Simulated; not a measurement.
# La2Ni2Mg4, PBE: a self-consistent calculation at fixed positions

Program: an electronic-structure code (development build), plane waves with its own PAW datasets. The cell matches entry 1532041 of the Crystallography Open Database, at 1.033 times its volume per atom.

## Input

Lengths are in Å, energies in eV and positions fractional. Keys for the starting density, mixing and convergence are left out.

```yaml
crystal:
  lattice:
    - [2.13641854, 5.20785506, 0.0]
    - [2.13641854, -5.20785506, 0.0]
    - [0.0, 0.0, -8.45145458]
  atoms:
    - { symbol: La, position: [0.44029, 0.55971, 0.75] }
    - { symbol: La, position: [0.55971, 0.44029, 0.25] }
    - { symbol: Ni, position: [0.72661, 0.27339, 0.75] }
    - { symbol: Ni, position: [0.27339, 0.72661, 0.25] }
    - { symbol: Mg, position: [0.1543, 0.8457, 0.9448] }
    - { symbol: Mg, position: [0.8457, 0.1543, 0.4448] }
    - { symbol: Mg, position: [0.8457, 0.1543, 0.0552] }
    - { symbol: Mg, position: [0.1543, 0.8457, 0.5552] }
kpoints:
  mp_grid: { grid: [5, 5, 2], shift: [0.5, 0.5, 0.0] }
magnetization:
  spin_polarized: false
scf:
  occupations: { method: cold, width: 0.0639 }
  lower_state_search: "off"
hamiltonian:
  pseudopotentials: { kind: paw }
  xc: pbe
basis:
  ecutwfc: 420
```

## Result

- Free energy: -31876.8222 eV per cell, -3984.6028 eV per atom (its zero depends on the PAW datasets)
- Energy extrapolated to zero smearing: -31876.8230 eV per cell
- Valence electrons: 98
- k-points at the start of the run: 18
- Spin: not polarised

Electrons near each atom are the smooth valence density's integral over a sphere (radii in Å: La 1.40, Ni 1.38, Mg 1.40). The spheres may overlap, only waves up to 11 Å⁻¹ are summed, and the values aren't ionic charges.

| Atom | Electrons |
|---|---|
| La 1 | 8.19 |
| La 2 | 8.19 |
| Ni 3 | 17.45 |
| Ni 4 | 17.45 |
| Mg 5 | 8.95 |
| Mg 6 | 8.95 |
| Mg 7 | 8.95 |
| Mg 8 | 8.95 |

Long-wave Fourier components of the smooth valence density, as its integral over the cell times exp(-iG·r), in electrons:

| h k l | d, Å | Re | Im |
|---|---|---|---|
| 1 -1 0 | 5.208 | -32.8 | 0.00 |
| 1 -1 1 | 4.434 | 10.6 | 0.00 |
| 1 -1 -1 | 4.434 | -10.6 | 0.00 |
| 0 0 2 | 4.226 | -18.6 | 0.00 |
| 0 1 0 | 3.953 | 2.71 | 0.00 |
| 1 0 0 | 3.953 | 2.71 | 0.00 |
| 0 1 1 | 3.581 | 16.7 | 0.00 |
| 0 1 -1 | 3.581 | -16.7 | 0.00 |
| 1 0 1 | 3.581 | -16.7 | 0.00 |
| 1 0 -1 | 3.581 | 16.7 | 0.00 |
| 1 -1 2 | 3.281 | 12.4 | 0.00 |
| 1 -1 -2 | 3.281 | 12.4 | 0.00 |
| 0 1 2 | 2.887 | 22.9 | 0.00 |
| 0 1 -2 | 2.887 | 22.9 | 0.00 |

This state isn't known to be the ground state.
